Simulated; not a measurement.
# NiCl2, a composed functional: a self-consistent calculation at fixed positions

Program: an electronic-structure code (development build), plane waves with its own PAW datasets. The cell is a known structure type with other elements put in, at an estimated volume. It was generated, and needn't be a real material.

## Input

Lengths are in Å, energies in eV and positions fractional. Keys for the starting density, mixing and convergence are left out.

```yaml
crystal:
  lattice:
    - [3.64104663, 0.0, 0.0]
    - [-1.82052281, 3.1532412, 0.0]
    - [0.0, 0.0, 4.98923098]
  atoms:
    - { symbol: Ni, position: [0.0, 0.0, 0.0], spin: 2.0 }
    - { symbol: Cl, position: [0.33333, 0.66667, 0.25], spin: 0.0 }
    - { symbol: Cl, position: [0.66667, 0.33333, 0.75], spin: 0.0 }
kpoints:
  mp_grid: { grid: [6, 6, 4], shift: [0, 0, 0] }
magnetization:
  spin_polarized: true
scf:
  occupations: { method: fermi_dirac }
hamiltonian:
  pseudopotentials: { kind: paw }
  xc:
    exchange: pbe
    correlation: pbe
    exx: { coeff: 0.228, omega: 0.246 }
basis:
  ecutwfc: 420
```

## Result

- Free energy: -8001.1845 eV per cell, -2667.0615 eV per atom (its zero depends on the PAW datasets)
- Energy extrapolated to zero smearing: -8001.1845 eV per cell
- Valence electrons: 32
- k-points at the start of the run: 24
- Spin: collinear
- Total spin moment of the cell: about 2.0 μB

Electrons near each atom are the smooth valence density's integral over a sphere (radii in Å: Ni 1.38, Cl 1.28). The spheres may overlap, only waves up to 11 Å⁻¹ are summed, and the values aren't ionic charges. The spin moments are the program's own, from other spheres that don't overlap.

| Atom | Electrons | Spin moment, μB |
|---|---|---|
| Ni 1 | 17.12 | 1.68 |
| Cl 2 | 6.27 | 0.14 |
| Cl 3 | 6.27 | 0.14 |

Long-wave Fourier components of the smooth valence density, as the integral over the cell of the density times exp(-iG·r), in electrons:

| h k l | d, Å | Re | Im |
|---|---|---|---|
| 0 0 1 | 4.989 | 15.9 | 0.00 |
| 1 -1 0 | 3.153 | 9.96 | 0.00 |
| 1 0 0 | 3.153 | 9.96 | 0.00 |
| 0 1 0 | 3.153 | 9.96 | 0.00 |
| 1 0 1 | 2.666 | 7.61 | 0.00 |
| 1 0 -1 | 2.666 | 17.7 | 0.00 |
| 1 -1 1 | 2.666 | 17.7 | 0.00 |
| 1 -1 -1 | 2.666 | 7.61 | 0.00 |
| 0 1 1 | 2.666 | 17.7 | 0.00 |
| 0 1 -1 | 2.666 | 7.61 | 0.00 |
| 0 0 2 | 2.495 | 7.18 | 0.00 |
| 0 1 2 | 1.956 | 11.6 | 0.00 |
| 0 1 -2 | 1.956 | 11.5 | 0.00 |
| 1 0 2 | 1.956 | 11.5 | 0.00 |

This state isn't known to be the ground state.
